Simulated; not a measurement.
# Fe4P2O10, PBE +U: a self-consistent calculation at fixed positions

Program: an electronic-structure code (development build), plane waves with its own PAW datasets. The cell is strained, with displaced atoms. It was generated, and needn't be a real material.

## Input

Lengths are in Å, energies in eV and positions fractional. Keys for the starting density, mixing and convergence are left out.

```yaml
crystal:
  lattice:
    - [0.043746, 5.487131, -0.086906]
    - [5.560748, 0.043746, -0.023818]
    - [2.830049, 2.86688, -6.370589]
  atoms:
    - { symbol: Fe, position: [0.503776, 0.505948, 0.998213] }
    - { symbol: Fe, position: [0.509594, 0.989135, 0.498049] }
    - { symbol: Fe, position: [0.001337, 0.500033, 0.000581] }
    - { symbol: Fe, position: [0.505213, 0.496878, 0.50193] }
    - { symbol: P, position: [0.870095, 0.128888, 0.755559] }
    - { symbol: P, position: [0.122022, 0.873653, 0.251465] }
    - { symbol: O, position: [0.306079, 0.808644, 0.38756] }
    - { symbol: O, position: [0.818806, 0.81377, 0.880315] }
    - { symbol: O, position: [0.810182, 0.817366, 0.382558] }
    - { symbol: O, position: [0.806448, 0.30056, 0.887435] }
    - { symbol: O, position: [0.692374, 0.188058, 0.614524] }
    - { symbol: O, position: [0.18913, 0.698541, 0.118577] }
    - { symbol: O, position: [0.183242, 0.181306, 0.61782] }
    - { symbol: O, position: [0.197861, 0.192376, 0.110784] }
    - { symbol: O, position: [0.623441, 0.376449, 0.247226] }
    - { symbol: O, position: [0.376746, 0.629809, 0.746504] }
kpoints:
  mp_grid: { grid: [4, 4, 3], shift: [0.0, 0.5, 0.0] }
magnetization:
  spin_polarized: true
scf:
  occupations: { method: gaussian, width: 0.184 }
hamiltonian:
  pseudopotentials: { kind: paw }
  xc: pbe
  hubbard:
    projectors: all-electron-ortho-atomic
    sites: [{ species: Fe, l: d, u_eff: 1.9 }]
basis:
  ecutwfc: 420
```

## Result

- Free energy: -25105.5486 eV per cell, -1569.0968 eV per atom (its zero depends on the PAW datasets)
- Energy extrapolated to zero smearing: -25105.5325 eV per cell
- Valence electrons: 134
- k-points at the start of the run: 24
- Spin: collinear
- Total spin moment of the cell: about 0.0 μB

Electrons near each atom are the smooth valence density's integral over a sphere (radii in Å: Fe 1.40, P 1.39, O 0.95). The spheres may overlap, only waves up to 11 Å⁻¹ are summed, and the values aren't ionic charges. The spin moments are the program's own, from other spheres that don't overlap.

| Atom | Electrons | Spin moment, μB |
|---|---|---|
| Fe 1 | 15.38 | -3.67 |
| Fe 2 | 15.50 | 3.64 |
| Fe 3 | 15.42 | -3.66 |
| Fe 4 | 15.34 | 3.64 |
| P 5 | 8.48 | 0.00 |
| P 6 | 8.32 | 0.00 |
| O 7 | 5.79 | 0.08 |
| O 8 | 5.85 | -0.08 |
| O 9 | 5.91 | 0.08 |
| O 10 | 5.87 | -0.07 |
| O 11 | 5.80 | 0.08 |
| O 12 | 5.85 | -0.07 |
| O 13 | 5.86 | 0.07 |
| O 14 | 5.82 | -0.08 |
| O 15 | 5.65 | -0.03 |
| O 16 | 5.66 | 0.03 |

Long-wave Fourier components of the smooth valence density, as its integral over the cell times exp(-iG·r), in electrons:

| h k l | d, Å | Re | Im |
|---|---|---|---|
| 0 0 1 | 6.313 | 0.08 | 0.26 |
| 0 1 1 | 5.104 | -23.1 | -0.76 |
| 1 0 1 | 5.090 | 23.0 | -0.90 |
| 0 1 0 | 5.073 | -21.6 | 1.25 |
| 1 0 0 | 4.973 | -22.4 | 1.45 |
| 1 1 1 | 3.936 | 0.22 | 0.69 |
| 1 -1 0 | 3.874 | 0.06 | 1.00 |
| 1 0 2 | 3.391 | -36.5 | 1.19 |
| 1 1 2 | 3.384 | -14.1 | -1.38 |
| 0 1 2 | 3.369 | -35.8 | 1.09 |
| 0 1 -1 | 3.342 | -36.2 | -0.85 |
| 1 -1 1 | 3.327 | -13.3 | -0.75 |
| 1 1 0 | 3.297 | 14.2 | -0.47 |
| 1 0 -1 | 3.289 | 35.8 | -0.97 |

This state isn't known to be the ground state.
